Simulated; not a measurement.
# Ni4F4, PBEsol +U with spin-orbit coupling: a self-consistent calculation at fixed positions

Program: an electronic-structure code (development build), plane waves with its own PAW datasets. The cell is a known structure type with other elements put in, at an estimated volume. It was generated, and needn't be a real material.

## Input

Lengths are in Å, energies in eV and positions fractional. Keys for the starting density, mixing and convergence are left out.

```yaml
crystal:
  lattice:
    - [3.01436782, 3.01436782, 0.0]
    - [-3.01436782, 3.01436782, 0.0]
    - [1.50718441, 1.50718441, -4.48860857]
  atoms:
    - { symbol: Ni, position: [0.111, 0.0, 0.778], spin: 2, spin_axis: [0.93405, 0.18781, 0.30378] }
    - { symbol: Ni, position: [0.611, 0.5, 0.778], spin: 2, spin_axis: [0.93405, 0.18781, 0.30378] }
    - { symbol: Ni, position: [0.389, 0.5, 0.222], spin: 2, spin_axis: [0.93405, 0.18781, 0.30378] }
    - { symbol: Ni, position: [0.889, 0.0, 0.222], spin: 2, spin_axis: [0.93405, 0.18781, 0.30378] }
    - { symbol: F, position: [0.323, 0.0, 0.354] }
    - { symbol: F, position: [0.823, 0.5, 0.354] }
    - { symbol: F, position: [0.177, 0.5, 0.646] }
    - { symbol: F, position: [0.677, 0.0, 0.646] }
kpoints:
  mp_grid: { grid: [5, 4, 4], shift: [0.0, 0.0, 0.5] }
magnetization:
  noncollinear: true
  spin_orbit: true
scf:
  occupations: { method: fermi_dirac, width: 0.02 }
hamiltonian:
  pseudopotentials: { kind: paw_fr }
  xc: pbesol
  hubbard:
    projectors: all-electron-ortho-atomic
    sites: [{ species: Ni, l: d, u_eff: 4.35 }]
basis:
  ecutwfc: 420
```

## Result

- Free energy: -26409.7707 eV per cell, -3301.2213 eV per atom (its zero depends on the PAW datasets)
- Energy extrapolated to zero smearing: -26409.7688 eV per cell
- Valence electrons: 100
- k-points at the start of the run: 40
- Spin: spinor wavefunctions
- Total spin moment of the cell: about (5.7, 0.8, -0.1) μB

Electrons near each atom are the smooth valence density's integral over a sphere (radii in Å: Ni 1.38, F 0.96). The spheres may overlap, only waves up to 11 Å⁻¹ are summed, and the values aren't ionic charges. The spin moments are the program's own, under a smooth weight round each atom that overlaps its neighbours', so an atom can show some of a neighbour's spin and they needn't add up to the total.

| Atom | Electrons | Spin moment (x, y, z), μB |
|---|---|---|
| Ni 1 | 17.93 | 1.30, 0.17, -0.01 |
| Ni 2 | 17.93 | 1.30, 0.17, -0.01 |
| Ni 3 | 17.93 | 1.30, 0.17, -0.01 |
| Ni 4 | 17.93 | 1.30, 0.17, -0.01 |
| F 5 | 6.75 | 0.22, 0.03, 0.00 |
| F 6 | 6.75 | 0.22, 0.03, 0.00 |
| F 7 | 6.75 | 0.22, 0.03, 0.00 |
| F 8 | 6.75 | 0.22, 0.03, 0.00 |

Eigenvalues of the Hubbard occupation matrices (spin and orbital together):

- Ni 1 3d: 0.05 0.59 0.98 0.99 0.99 0.99 0.99 0.99 0.99 1.00
- Ni 2 3d: 0.05 0.59 0.98 0.99 0.99 0.99 0.99 0.99 0.99 1.00
- Ni 3 3d: 0.05 0.59 0.98 0.99 0.99 0.99 0.99 0.99 0.99 1.00
- Ni 4 3d: 0.05 0.59 0.98 0.99 0.99 0.99 0.99 0.99 0.99 1.00

Long-wave Fourier components of the smooth valence density, as its integral over the cell times exp(-iG·r), in electrons:

| h k l | d, Å | Re | Im |
|---|---|---|---|
| 0 0 1 | 4.489 | -3.96 | 0.00 |
| 1 1 1 | 2.858 | 31.3 | 0.00 |
| 1 -1 1 | 2.858 | 31.3 | 0.00 |
| 1 1 0 | 2.858 | 31.3 | 0.00 |
| 1 -1 0 | 2.858 | 31.3 | 0.00 |
| 0 0 2 | 2.244 | -47.0 | 0.00 |
| 0 2 0 | 2.131 | 61.4 | 0.00 |
| 2 0 1 | 2.131 | 61.4 | 0.00 |
| 1 1 2 | 2.124 | -5.20 | 0.00 |
| 1 -1 2 | 2.124 | -5.20 | 0.00 |
| 1 1 -1 | 2.124 | -5.20 | 0.00 |
| 1 -1 -1 | 2.124 | -5.20 | 0.00 |
| 2 0 2 | 1.925 | -1.97 | 0.00 |
| 0 2 1 | 1.925 | -1.97 | 0.00 |

This state isn't known to be the ground state.
